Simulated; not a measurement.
# C3OAlSiF4H7, r2SCAN: a self-consistent calculation at fixed positions

Program: an electronic-structure code (development build), plane waves with its own PAW datasets. The system is an isolated atom, molecule or cluster in a periodic box.

## Input

Lengths are in Å, energies in eV and positions fractional. Keys for the starting density, mixing and convergence are left out.

```yaml
crystal:
  lattice:
    - [14.013735, 0.0, 0.0]
    - [0.0, 13.77627, 0.0]
    - [0.0, 0.0, 15.472857]
  atoms:
    - { symbol: C, position: [0.576049221, 0.594586626, 0.461173704] }
    - { symbol: O, position: [0.612395256, 0.503490627, 0.483239627] }
    - { symbol: C, position: [0.619832792, 0.493037443, 0.574337197] }
    - { symbol: Al, position: [0.496017471, 0.441504351, 0.623536185] }
    - { symbol: C, position: [0.387124735, 0.529670462, 0.63919985] }
    - { symbol: Si, position: [0.537035675, 0.583374692, 0.346452042] }
    - { symbol: F, position: [0.647299822, 0.663117095, 0.465454942] }
    - { symbol: H, position: [0.518275725, 0.613469768, 0.499761549] }
    - { symbol: F, position: [0.644985875, 0.577184803, 0.617348608] }
    - { symbol: H, position: [0.670632705, 0.439997147, 0.598971945] }
    - { symbol: H, position: [0.485352947, 0.335044679, 0.643990898] }
    - { symbol: H, position: [0.329367295, 0.496851968, 0.656359713] }
    - { symbol: H, position: [0.404991059, 0.574633158, 0.701692714] }
    - { symbol: H, position: [0.382587495, 0.57353242, 0.586033978] }
    - { symbol: F, position: [0.416783743, 0.578890804, 0.349322141] }
    - { symbol: H, position: [0.561636868, 0.664955321, 0.298307286] }
    - { symbol: F, position: [0.579715774, 0.480773751, 0.301655537] }
kpoints:
  mp_grid: { grid: [1, 1, 1], shift: [0.0, 0.0, 0.0] }
magnetization:
  spin_polarized: false
scf:
  occupations: { method: gaussian, width: 0.018 }
  lower_state_search: "off"
hamiltonian:
  pseudopotentials: { kind: paw }
  xc: r2scan
basis:
  ecutwfc: 500
```

## Result

- Free energy: -5851.5942 eV per cell, -344.2114 eV per atom (its zero depends on the PAW datasets)
- Energy extrapolated to zero smearing: -5851.5942 eV per cell
- Valence electrons: 60
- k-points at the start of the run: 1
- Spin: not polarised

Electrons near each atom are the smooth valence density's integral over a sphere (radii in Å: C 1.06, O 0.95, Al 1.40, Si 1.40, F 0.96, H 0.66). The spheres may overlap, only waves up to 11 Å⁻¹ are summed, and the values aren't ionic charges.

| Atom | Electrons |
|---|---|
| C 1 | 5.08 |
| O 2 | 6.00 |
| C 3 | 4.86 |
| Al 4 | 2.55 |
| C 5 | 4.61 |
| Si 6 | 5.31 |
| F 7 | 6.85 |
| H 8 | 0.96 |
| F 9 | 6.85 |
| H 10 | 0.90 |
| H 11 | 0.73 |
| H 12 | 1.05 |
| H 13 | 0.77 |
| H 14 | 0.96 |
| F 15 | 6.76 |
| H 16 | 0.79 |
| F 17 | 6.76 |

Long-wave Fourier components of the smooth valence density, as its integral over the cell times exp(-iG·r), in electrons:

| h k l | d, Å | Re | Im |
|---|---|---|---|
| 0 0 1 | 15.473 | -42.4 | -4.37 |
| 1 0 0 | 14.014 | -45.8 | 16.6 |
| 0 1 0 | 13.776 | -50.6 | 16.5 |
| 1 0 1 | 10.387 | 33.2 | -8.98 |
| 1 0 -1 | 10.387 | 29.9 | -20.4 |
| 0 1 1 | 10.289 | 39.2 | -9.90 |
| 0 1 -1 | 10.289 | 31.1 | -16.4 |
| 1 1 0 | 9.824 | 33.1 | -24.6 |
| 1 -1 0 | 9.824 | 44.6 | -1.25 |
| 1 1 1 | 8.294 | -25.8 | 14.9 |
| 1 1 -1 | 8.294 | -15.3 | 26.0 |
| 1 -1 1 | 8.294 | -29.6 | -1.87 |
| 1 -1 -1 | 8.294 | -34.9 | 6.14 |
| 0 0 2 | 7.736 | 7.95 | 0.08 |

This state isn't known to be the ground state.
